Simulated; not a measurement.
# HoAu2Ge2, PBE: a self-consistent calculation at fixed positions

Program: an electronic-structure code (development build), plane waves with its own PAW datasets. The cell is a known structure type with other elements put in, at an estimated volume. It was generated, and needn't be a real material.

## Input

Lengths are in Å, energies in eV and positions fractional. Keys for the starting density, mixing and convergence are left out.

```yaml
crystal:
  lattice:
    - [0.0, 4.350343, 0.0]
    - [4.350343, 0.0, 0.0]
    - [2.175171, 2.175171, -5.117097]
  atoms:
    - { symbol: Ho, position: [0.0, 0.0, 0.0] }
    - { symbol: Au, position: [0.75, 0.25, 0.5] }
    - { symbol: Au, position: [0.25, 0.75, 0.5] }
    - { symbol: Ge, position: [0.375, 0.375, 0.25] }
    - { symbol: Ge, position: [0.625, 0.625, 0.75] }
kpoints:
  mp_grid: { grid: [5, 5, 4], shift: [0.0, 0.0, 0.5] }
magnetization:
  spin_polarized: false
scf:
  occupations: { method: fermi_dirac, width: 0.0177 }
  lower_state_search: "off"
hamiltonian:
  pseudopotentials: { kind: paw }
  xc: pbe
basis:
  ecutwfc: 420
```

## Result

- Free energy: -46207.2436 eV per cell, -9241.4487 eV per atom (its zero depends on the PAW datasets)
- Energy extrapolated to zero smearing: -46207.2109 eV per cell
- Valence electrons: 87
- k-points at the start of the run: 30
- Spin: not polarised

Electrons near each atom are the smooth valence density's integral over a sphere (radii in Å: Ho 1.40, Au 1.40, Ge 1.40). The spheres may overlap, only waves up to 11 Å⁻¹ are summed, and the values aren't ionic charges.

| Atom | Electrons |
|---|---|
| Ho 1 | 18.88 |
| Au 2 | 18.09 |
| Au 3 | 18.09 |
| Ge 4 | 13.26 |
| Ge 5 | 13.26 |

Long-wave Fourier components of the smooth valence density, as its integral over the cell times exp(-iG·r), in electrons:

| h k l | d, Å | Re | Im |
|---|---|---|---|
| 0 0 1 | 5.117 | -14.2 | 0.00 |
| 0 1 0 | 4.004 | 0.24 | 0.00 |
| 0 1 1 | 4.004 | 0.24 | 0.00 |
| 1 0 0 | 4.004 | 0.24 | 0.00 |
| 1 0 1 | 4.004 | 0.24 | 0.00 |
| 1 1 1 | 3.076 | 9.43 | 0.00 |
| 1 -1 0 | 3.076 | 9.43 | 0.00 |
| 0 1 2 | 2.684 | 25.3 | 0.00 |
| 0 1 -1 | 2.684 | 25.3 | 0.00 |
| 1 0 2 | 2.684 | 25.3 | 0.00 |
| 1 0 -1 | 2.684 | 25.3 | 0.00 |
| 1 1 0 | 2.636 | 33.0 | 0.00 |
| 1 1 2 | 2.636 | 33.0 | 0.00 |
| 1 -1 1 | 2.636 | 33.0 | 0.00 |

This state isn't known to be the ground state.
